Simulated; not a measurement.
# Ba2C2F8, PBE with spin-orbit coupling: a self-consistent calculation at fixed positions

Program: an electronic-structure code (development build), plane waves with its own PAW datasets. The cell is a known structure type with other elements put in, then strained and with its atoms displaced. It was generated, and needn't be a real material.

## Input

Lengths are in Å, energies in eV and positions fractional. Keys for the starting density, mixing and convergence are left out.

```yaml
crystal:
  lattice:
    - [4.084581, 0.026335, 0.059815]
    - [1.996012, -7.032695, 0.01355]
    - [-0.084417, -0.013137, -5.73485]
  atoms:
    - { symbol: Ba, position: [0.851481, 0.308124, 0.454532] }
    - { symbol: Ba, position: [0.144555, 0.713063, 0.961518] }
    - { symbol: C, position: [0.424651, 0.144209, 0.005589] }
    - { symbol: C, position: [0.568141, 0.824779, 0.489836] }
    - { symbol: F, position: [0.34848, 0.381799, 0.199301] }
    - { symbol: F, position: [0.688061, 0.618212, 0.699889] }
    - { symbol: F, position: [0.335307, 0.328887, 0.735544] }
    - { symbol: F, position: [0.694095, 0.660424, 0.249466] }
    - { symbol: F, position: [0.488563, 0.035326, 0.296843] }
    - { symbol: F, position: [0.51531, 0.964787, 0.816519] }
    - { symbol: F, position: [0.908748, 0.153654, 0.996618] }
    - { symbol: F, position: [0.049269, 0.835456, 0.509439] }
kpoints:
  mp_grid: { grid: [5, 3, 3], shift: [0.0, 0.5, 0.5] }
magnetization:
  noncollinear: true
  spin_orbit: true
scf:
  occupations: { method: gaussian, width: 0.0485 }
hamiltonian:
  pseudopotentials: { kind: paw_fr }
  xc: pbe
basis:
  ecutwfc: 420
```

## Result

- Free energy: -18875.1318 eV per cell, -1572.9277 eV per atom (its zero depends on the PAW datasets)
- Energy extrapolated to zero smearing: -18875.1318 eV per cell
- Valence electrons: 84
- k-points at the start of the run: 23
- Spin: spinor wavefunctions, with every site's spin moment under 0.01 μB

Electrons near each atom are the smooth valence density's integral over a sphere (radii in Å: Ba 1.40, C 1.06, F 0.96). The spheres may overlap, only waves up to 11 Å⁻¹ are summed, and the values aren't ionic charges.

| Atom | Electrons |
|---|---|
| Ba 1 | 7.39 |
| Ba 2 | 7.36 |
| C 3 | 3.07 |
| C 4 | 2.98 |
| F 5 | 6.71 |
| F 6 | 6.69 |
| F 7 | 6.67 |
| F 8 | 6.67 |
| F 9 | 6.65 |
| F 10 | 6.67 |
| F 11 | 6.61 |
| F 12 | 6.61 |

Long-wave Fourier components of the smooth valence density, as its integral over the cell times exp(-iG·r), in electrons:

| h k l | d, Å | Re | Im |
|---|---|---|---|
| 0 1 0 | 7.045 | 2.64 | 0.51 |
| 0 0 1 | 5.733 | 0.29 | -0.35 |
| 0 1 1 | 4.456 | -0.45 | -5.28 |
| 0 1 -1 | 4.437 | 5.35 | -6.30 |
| 1 0 0 | 3.935 | -10.6 | 2.57 |
| 1 1 0 | 3.908 | -9.86 | 1.83 |
| 0 2 0 | 3.523 | -8.39 | 0.04 |
| 1 0 -1 | 3.290 | -2.83 | -6.48 |
| 1 1 -1 | 3.270 | 0.42 | 4.96 |
| 1 0 1 | 3.201 | 0.32 | -4.35 |
| 1 1 1 | 3.190 | 1.77 | 4.84 |
| 1 -1 0 | 3.101 | 5.13 | -2.81 |
| 1 2 0 | 3.062 | 3.29 | -0.41 |
| 0 2 1 | 3.007 | -1.06 | -13.6 |

This state isn't known to be the ground state.
